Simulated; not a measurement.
# Os2P4, PBE +U: a self-consistent calculation at fixed positions

Program: an electronic-structure code (development build), plane waves with its own PAW datasets. The cell is strained, with displaced atoms. It was generated, and needn't be a real material.

## Input

Lengths are in Å, energies in eV and positions fractional. Keys for the starting density, mixing and convergence are left out.

```yaml
crystal:
  lattice:
    - [5.163412, 0.085448, 0.127317]
    - [0.098715, 5.806546, -0.025272]
    - [0.072722, -0.012495, 2.882451]
  atoms:
    - { symbol: Os, position: [0.991001, 0.004946, 0.063389], spin: 2, spin_axis: [-0.3951, -0.72993, 0.55775] }
    - { symbol: Os, position: [0.48077, 0.469036, 0.551871], spin: 2, spin_axis: [0.31748, -0.7406, -0.59222] }
    - { symbol: P, position: [0.202009, 0.362907, 0.058378] }
    - { symbol: P, position: [0.889452, 0.655258, 0.935412] }
    - { symbol: P, position: [0.667839, 0.115064, 0.522992] }
    - { symbol: P, position: [0.303064, 0.861039, 0.52744] }
kpoints:
  mp_grid: { grid: [4, 3, 6], shift: [0.5, 0.5, 0.5] }
magnetization:
  noncollinear: true
  spin_orbit: false
scf:
  occupations: { method: fermi_dirac }
hamiltonian:
  pseudopotentials: { kind: paw }
  xc: pbe
  hubbard:
    sites: [{ species: Os, l: d, u_eff: 2.09 }]
    projectors: all-electron-ortho-atomic
basis:
  ecutwfc: 420
```

## Result

- Free energy: -25788.1794 eV per cell, -4298.0299 eV per atom (its zero depends on the PAW datasets)
- Energy extrapolated to zero smearing: -25788.1745 eV per cell
- Valence electrons: 52
- k-points at the start of the run: 72
- Spin: spinor wavefunctions, with every site's spin moment under 0.01 μB

Electrons near each atom are the smooth valence density's integral over a sphere (radii in Å: Os 1.40, P 1.39). The spheres may overlap, only waves up to 11 Å⁻¹ are summed, and the values aren't ionic charges.

| Atom | Electrons |
|---|---|
| Os 1 | 15.83 |
| Os 2 | 15.58 |
| P 3 | 5.65 |
| P 4 | 4.90 |
| P 5 | 5.33 |
| P 6 | 5.08 |

Eigenvalues of the Hubbard occupation matrices (spin and orbital together):

- Os 1 5d: 0.60 0.60 0.67 0.67 0.67 0.67 0.84 0.84 0.86 0.86
- Os 2 5d: 0.59 0.59 0.65 0.65 0.69 0.69 0.84 0.84 0.86 0.86

Long-wave Fourier components of the smooth valence density, as the integral over the cell of the density times exp(-iG·r), in electrons:

| h k l | d, Å | Re | Im |
|---|---|---|---|
| 0 1 0 | 5.804 | 0.88 | -2.45 |
| 1 0 0 | 5.156 | 0.89 | -2.23 |
| 1 1 0 | 3.921 | 19.0 | 6.03 |
| 1 -1 0 | 3.792 | 18.9 | -0.25 |
| 0 2 0 | 2.902 | 15.9 | 3.04 |
| 0 0 1 | 2.880 | -0.39 | -0.08 |
| 0 1 -1 | 2.590 | 11.6 | 6.39 |
| 2 0 0 | 2.578 | 12.7 | 3.01 |
| 1 0 1 | 2.570 | 16.3 | -4.38 |
| 0 1 1 | 2.570 | 10.9 | -3.95 |
| 1 2 0 | 2.566 | 4.38 | -3.92 |
| 1 -2 0 | 2.493 | -3.43 | 3.16 |
| 1 0 -1 | 2.462 | 15.5 | 6.11 |
| 2 1 0 | 2.386 | -1.78 | -2.32 |

This state isn't known to be the ground state.
